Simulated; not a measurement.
# Be3Br, PBE: a self-consistent calculation at fixed positions

Program: an electronic-structure code (development build), plane waves with its own PAW datasets. The cell is a known structure type with other elements put in, then strained and with its atoms displaced. It was generated, and needn't be a real material.

## Input

Lengths are in Å, energies in eV and positions fractional. Keys for the starting density, mixing and convergence are left out.

```yaml
crystal:
  lattice:
    - [3.76318, -0.022145, 0.02424]
    - [-0.022145, 3.807403, 0.000802]
    - [0.02424, 0.000802, 3.737606]
  atoms:
    - { symbol: Be, position: [0.000884, 0.530251, 0.539301] }
    - { symbol: Be, position: [0.482912, 0.021772, 0.520689] }
    - { symbol: Be, position: [0.498778, 0.41728, 0.001335] }
    - { symbol: Br, position: [0.979646, 0.857235, 0.02458] }
kpoints:
  mp_grid: { grid: [5, 5, 5], shift: [0.0, 0.5, 0.5] }
magnetization:
  spin_polarized: false
scf:
  occupations: { method: fermi_dirac }
  lower_state_search: "off"
hamiltonian:
  pseudopotentials: { kind: paw }
  xc: pbe
basis:
  ecutwfc: 420
```

## Result

- Free energy: -3056.9423 eV per cell, -764.2356 eV per atom (its zero depends on the PAW datasets)
- Energy extrapolated to zero smearing: -3056.9158 eV per cell
- Valence electrons: 13
- k-points at the start of the run: 63
- Spin: not polarised

Electrons near each atom are the smooth valence density's integral over a sphere (radii in Å: Be 1.31, Br 1.40). The spheres may overlap, only waves up to 11 Å⁻¹ are summed, and the values aren't ionic charges.

| Atom | Electrons |
|---|---|
| Be 1 | 1.85 |
| Be 2 | 1.61 |
| Be 3 | 1.64 |
| Br 4 | 6.23 |

Long-wave Fourier components of the smooth valence density, as its integral over the cell times exp(-iG·r), in electrons:

| h k l | d, Å | Re | Im |
|---|---|---|---|
| 0 1 0 | 3.807 | 1.65 | 2.51 |
| 1 0 0 | 3.763 | 2.89 | 0.36 |
| 0 0 1 | 3.737 | 2.84 | -0.23 |
| 1 -1 0 | 2.692 | 1.22 | -1.93 |
| 1 0 1 | 2.669 | 1.89 | 0.02 |
| 0 1 1 | 2.668 | 1.39 | 1.23 |
| 0 1 -1 | 2.666 | 0.86 | 1.76 |
| 1 1 0 | 2.661 | 0.75 | 2.17 |
| 1 0 -1 | 2.635 | 1.76 | 0.61 |
| 1 -1 1 | 2.194 | 0.95 | -1.05 |
| 1 1 1 | 2.177 | 0.90 | 0.93 |
| 1 -1 -1 | 2.175 | 1.13 | -0.69 |
| 1 1 -1 | 2.158 | 0.57 | 1.12 |
| 0 2 0 | 1.904 | -0.31 | 0.49 |

This state isn't known to be the ground state.
